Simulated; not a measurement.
# NbI3, PBE: a self-consistent calculation at fixed positions

Program: an electronic-structure code (development build), plane waves with its own PAW datasets. The system is an isolated atom, molecule or cluster in a periodic box.

## Input

Lengths are in Å, energies in eV and positions fractional. Keys for the starting density, mixing and convergence are left out.

```yaml
crystal:
  lattice:
    - [14.853174, 0.0, 0.0]
    - [0.0, 15.10768, 0.0]
    - [0.0, 0.0, 12.41454]
  atoms:
    - { symbol: Nb, position: [0.52563476, 0.487347766, 0.511166231], spin: 1 }
    - { symbol: I, position: [0.576909914, 0.665118472, 0.407528825] }
    - { symbol: I, position: [0.659380361, 0.334881528, 0.493753083] }
    - { symbol: I, position: [0.340619639, 0.452435879, 0.592471175] }
kpoints:
  mp_grid: { grid: [1, 1, 1], shift: [0.0, 0.0, 0.0] }
magnetization:
  spin_polarized: true
scf:
  occupations: { method: gaussian, width: 0.0785 }
hamiltonian:
  pseudopotentials: { kind: paw }
  xc: pbe
basis:
  ecutwfc: 420
```

## Result

- Free energy: -27089.1569 eV per cell, -6772.2892 eV per atom (its zero depends on the PAW datasets)
- Energy extrapolated to zero smearing: -27089.1522 eV per cell
- Valence electrons: 64
- k-points at the start of the run: 1
- Spin: collinear
- Total spin moment of the cell: about 2.0 μB

Electrons near each atom are the smooth valence density's integral over a sphere (radii in Å: Nb 1.40, I 1.40). The spheres may overlap, only waves up to 11 Å⁻¹ are summed, and the values aren't ionic charges. The spin moments are the program's own, from other spheres that don't overlap.

| Atom | Electrons | Spin moment, μB |
|---|---|---|
| Nb 1 | 10.78 | 1.74 |
| I 2 | 15.00 | -0.08 |
| I 3 | 15.00 | -0.07 |
| I 4 | 15.00 | -0.10 |

Long-wave Fourier components of the smooth valence density, as its integral over the cell times exp(-iG·r), in electrons:

| h k l | d, Å | Re | Im |
|---|---|---|---|
| 0 1 0 | 15.108 | -45.2 | -5.87 |
| 1 0 0 | 14.853 | -44.9 | 9.75 |
| 0 0 1 | 12.415 | -56.1 | 0.16 |
| 1 1 0 | 10.592 | 33.3 | -1.01 |
| 1 -1 0 | 10.592 | 30.4 | 1.62 |
| 0 1 1 | 9.592 | 49.2 | 2.75 |
| 0 1 -1 | 9.592 | 29.8 | 11.5 |
| 1 0 1 | 9.525 | 51.2 | -7.76 |
| 1 0 -1 | 9.525 | 27.5 | -12.9 |
| 1 1 1 | 8.058 | -47.9 | 2.88 |
| 1 1 -1 | 8.058 | -14.4 | -1.17 |
| 1 -1 1 | 8.058 | -26.5 | 1.65 |
| 1 -1 -1 | 8.058 | -23.7 | 1.12 |
| 0 2 0 | 7.554 | 8.86 | 10.5 |

This state isn't known to be the ground state.
